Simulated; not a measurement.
# Mg8In8, PBE: a self-consistent calculation at fixed positions

Program: an electronic-structure code (development build), plane waves with its own PAW datasets. The cell is strained, with displaced atoms. It was generated, and needn't be a real material.

## Input

Lengths are in Å, energies in eV and positions fractional. Keys for the starting density, mixing and convergence are left out.

```yaml
crystal:
  lattice:
    - [9.457474, 0.123869, 0.008574]
    - [0.061935, 4.625133, 0.158749]
    - [4.736959, 0.3664, 8.492198]
  atoms:
    - { symbol: Mg, position: [0.398207, 0.516551, 0.217766] }
    - { symbol: Mg, position: [0.11016, 0.513267, 0.761482] }
    - { symbol: Mg, position: [0.849435, 0.475292, 0.26189] }
    - { symbol: Mg, position: [0.600811, 0.489707, 0.773284] }
    - { symbol: Mg, position: [0.104112, 0.070721, 0.262437] }
    - { symbol: Mg, position: [0.614763, 0.93496, 0.222141] }
    - { symbol: Mg, position: [0.340865, 0.958737, 0.78246] }
    - { symbol: Mg, position: [0.883585, 0.051312, 0.742036] }
    - { symbol: In, position: [0.016657, 0.054154, 0.009228] }
    - { symbol: In, position: [0.521738, 0.004227, 0.974474] }
    - { symbol: In, position: [0.253577, 0.026349, 0.48663] }
    - { symbol: In, position: [0.774636, 0.955464, 0.463491] }
    - { symbol: In, position: [0.253827, 0.516433, 0.001745] }
    - { symbol: In, position: [0.973447, 0.531853, 0.532513] }
    - { symbol: In, position: [0.7644, 0.533173, 0.961346] }
    - { symbol: In, position: [0.505644, 0.577688, 0.493666] }
kpoints:
  mp_grid: { grid: [2, 4, 2], shift: [0.5, 0.0, 0.0] }
magnetization:
  spin_polarized: false
scf:
  occupations: { method: fermi_dirac }
  lower_state_search: "off"
hamiltonian:
  pseudopotentials: { kind: paw }
  xc: pbe
basis:
  ecutwfc: 420
```

## Result

- Free energy: -60172.7852 eV per cell, -3760.7991 eV per atom (its zero depends on the PAW datasets)
- Energy extrapolated to zero smearing: -60172.6673 eV per cell
- Valence electrons: 184
- k-points at the start of the run: 8
- Spin: not polarised

Electrons near each atom are the smooth valence density's integral over a sphere (radii in Å: Mg 1.40, In 1.40). The spheres may overlap, only waves up to 11 Å⁻¹ are summed, and the values aren't ionic charges.

| Atom | Electrons |
|---|---|
| Mg 1 | 8.86 |
| Mg 2 | 8.89 |
| Mg 3 | 8.91 |
| Mg 4 | 8.93 |
| Mg 5 | 8.90 |
| Mg 6 | 8.92 |
| Mg 7 | 8.93 |
| Mg 8 | 8.95 |
| In 9 | 11.50 |
| In 10 | 11.56 |
| In 11 | 11.43 |
| In 12 | 11.51 |
| In 13 | 11.54 |
| In 14 | 11.50 |
| In 15 | 11.53 |
| In 16 | 11.48 |

Long-wave Fourier components of the smooth valence density, as the integral over the cell of the density times exp(-iG·r), in electrons:

| h k l | d, Å | Re | Im |
|---|---|---|---|
| 0 0 1 | 8.473 | 5.65 | 2.26 |
| 1 0 1 | 8.258 | -3.45 | -0.40 |
| 1 0 0 | 8.255 | 2.19 | 3.04 |
| 1 0 2 | 4.850 | -5.28 | -5.90 |
| 1 0 -1 | 4.848 | -7.57 | -6.24 |
| 2 0 1 | 4.728 | -0.03 | -7.14 |
| 0 1 0 | 4.615 | -1.47 | 6.29 |
| 0 0 2 | 4.236 | 11.2 | 11.5 |
| 0 1 1 | 4.178 | -2.44 | -11.3 |
| 1 1 1 | 4.131 | -0.44 | 5.21 |
| 2 0 2 | 4.129 | -2.51 | -8.79 |
| 2 0 0 | 4.128 | 3.87 | 2.74 |
| 1 -1 0 | 4.048 | 7.41 | 9.54 |
| 1 1 0 | 4.010 | -1.31 | -17.3 |

This state isn't known to be the ground state.
